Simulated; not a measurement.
# Br2Si2Ru, r2SCAN: a self-consistent calculation at fixed positions

Program: an electronic-structure code (development build), plane waves with its own PAW datasets. The cell is a known structure type with other elements put in, at an estimated volume. It was generated, and needn't be a real material.

## Input

Lengths are in Å, energies in eV and positions fractional. Keys for the starting density, mixing and convergence are left out.

```yaml
crystal:
  lattice:
    - [0.0, 4.36062449, 0.0]
    - [4.36062449, 0.0, 0.0]
    - [2.18031275, 2.18031275, -5.33910595]
  atoms:
    - { symbol: Br, position: [0.75, 0.25, 0.5] }
    - { symbol: Br, position: [0.25, 0.75, 0.5] }
    - { symbol: Si, position: [0.375, 0.375, 0.25] }
    - { symbol: Si, position: [0.625, 0.625, 0.75] }
    - { symbol: Ru, position: [0.0, 0.0, 0.0] }
kpoints:
  mp_grid: { grid: [5, 5, 4], shift: [0.5, 0.5, 0.0] }
magnetization:
  spin_polarized: false
scf:
  occupations: { method: cold, width: 0.2121 }
  lower_state_search: "off"
hamiltonian:
  pseudopotentials: { kind: paw }
  xc: r2scan
basis:
  ecutwfc: 500
```

## Result

- Free energy: -12746.1791 eV per cell, -2549.2358 eV per atom (its zero depends on the PAW datasets)
- Energy extrapolated to zero smearing: -12746.1834 eV per cell
- Valence electrons: 38
- k-points at the start of the run: 33
- Spin: not polarised

Electrons near each atom are the smooth valence density's integral over a sphere (radii in Å: Br 1.40, Si 1.40, Ru 1.40). The spheres may overlap, only waves up to 11 Å⁻¹ are summed, and the values aren't ionic charges.

| Atom | Electrons |
|---|---|
| Br 1 | 6.31 |
| Br 2 | 6.31 |
| Si 3 | 3.09 |
| Si 4 | 3.09 |
| Ru 5 | 14.60 |

Long-wave Fourier components of the smooth valence density, as its integral over the cell times exp(-iG·r), in electrons:

| h k l | d, Å | Re | Im |
|---|---|---|---|
| 0 0 1 | 5.339 | 3.17 | 0.00 |
| 0 1 0 | 4.037 | 9.26 | 0.00 |
| 0 1 1 | 4.037 | 9.26 | 0.00 |
| 1 0 0 | 4.037 | 9.26 | 0.00 |
| 1 0 1 | 4.037 | 9.26 | 0.00 |
| 1 1 1 | 3.083 | 6.09 | 0.00 |
| 1 -1 0 | 3.083 | 6.09 | 0.00 |
| 0 1 2 | 2.757 | 9.92 | 0.00 |
| 0 1 -1 | 2.757 | 9.92 | 0.00 |
| 1 0 2 | 2.757 | 9.92 | 0.00 |
| 1 0 -1 | 2.757 | 9.92 | 0.00 |
| 1 1 0 | 2.670 | 13.1 | 0.00 |
| 1 1 2 | 2.670 | 13.1 | 0.00 |
| 1 -1 1 | 2.670 | 13.1 | 0.00 |

This state isn't known to be the ground state.
